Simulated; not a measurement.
# Tm6Ni8Cl2, a composed functional: a self-consistent calculation at fixed positions

Program: an electronic-structure code (development build), plane waves with its own PAW datasets. The cell is a known structure type with other elements put in, then strained and with its atoms displaced. It was generated, and needn't be a real material.

## Input

Lengths are in Å, energies in eV and positions fractional. Keys for the starting density, mixing and convergence are left out.

```yaml
crystal:
  lattice:
    - [-3.720639, 3.733283, 5.147565]
    - [3.740945, -3.750088, 5.174374]
    - [3.724059, 3.753507, -5.159705]
  atoms:
    - { symbol: Tm, position: [0.250529, 0.271014, 0.02979] }
    - { symbol: Tm, position: [0.747025, 0.752957, 0.0016] }
    - { symbol: Tm, position: [0.678756, 0.832924, 0.514303] }
    - { symbol: Tm, position: [0.827859, 0.339734, 0.189112] }
    - { symbol: Tm, position: [0.351995, 0.184732, 0.51139] }
    - { symbol: Tm, position: [0.160212, 0.666065, 0.817237] }
    - { symbol: Ni, position: [0.329581, 0.550887, 0.482145] }
    - { symbol: Ni, position: [0.556509, 0.051297, 0.220167] }
    - { symbol: Ni, position: [0.059011, 0.852485, 0.493517] }
    - { symbol: Ni, position: [0.839335, 0.335615, 0.783014] }
    - { symbol: Ni, position: [0.163693, 0.656877, 0.213796] }
    - { symbol: Ni, position: [0.933596, 0.142421, 0.499322] }
    - { symbol: Ni, position: [0.450897, 0.947167, 0.779903] }
    - { symbol: Ni, position: [0.657734, 0.445625, 0.494476] }
    - { symbol: Cl, position: [0.006945, 0.018489, 0.046066] }
    - { symbol: Cl, position: [0.501438, 0.501987, 0.995863] }
kpoints:
  mp_grid: { grid: [3, 3, 4], shift: [0.0, 0.0, 0.0] }
magnetization:
  spin_polarized: false
scf:
  occupations: { method: fermi_dirac }
  lower_state_search: "off"
hamiltonian:
  pseudopotentials: { kind: paw }
  xc: { exchange: b88, correlation: none }
total_charge: 2
basis:
  ecutwfc: 420
```

## Result

- Free energy: -125662.8951 eV per cell, -7853.9309 eV per atom (its zero depends on the PAW datasets)
- Energy extrapolated to zero smearing: -125661.5507 eV per cell
- Valence electrons: 294
- k-points at the start of the run: 19
- Spin: not polarised

Electrons near each atom are the smooth valence density's integral over a sphere (radii in Å: Tm 1.40, Ni 1.38, Cl 1.28). The spheres may overlap, only waves up to 11 Å⁻¹ are summed, and the values aren't ionic charges.

| Atom | Electrons |
|---|---|
| Tm 1 | 20.95 |
| Tm 2 | 20.95 |
| Tm 3 | 20.84 |
| Tm 4 | 20.83 |
| Tm 5 | 20.84 |
| Tm 6 | 20.81 |
| Ni 7 | 17.64 |
| Ni 8 | 17.53 |
| Ni 9 | 17.56 |
| Ni 10 | 17.52 |
| Ni 11 | 17.56 |
| Ni 12 | 17.60 |
| Ni 13 | 17.48 |
| Ni 14 | 17.59 |
| Cl 15 | 6.41 |
| Cl 16 | 6.40 |

Long-wave Fourier components of the smooth valence density, as its integral over the cell times exp(-iG·r), in electrons:

| h k l | d, Å | Re | Im |
|---|---|---|---|
| 0 1 -1 | 6.070 | 2.22 | -1.31 |
| 0 1 0 | 6.060 | -2.53 | -1.36 |
| 1 0 0 | 6.051 | -1.40 | 3.23 |
| 1 0 -1 | 6.038 | 2.67 | -0.64 |
| 0 0 1 | 5.289 | -25.9 | -5.53 |
| 1 -1 0 | 5.284 | -17.9 | 2.89 |
| 1 1 -1 | 5.161 | -54.2 | -1.60 |
| 1 -1 1 | 3.743 | -14.4 | -0.04 |
| 1 -1 -1 | 3.732 | -15.9 | 6.99 |
| 0 2 -1 | 3.701 | -10.4 | 4.13 |
| 1 1 0 | 3.695 | -5.88 | 9.98 |
| 1 1 -2 | 3.693 | -8.07 | -5.33 |
| 2 0 -1 | 3.683 | -7.09 | -10.5 |
| 1 -2 1 | 3.186 | -26.7 | -0.41 |

This state isn't known to be the ground state.
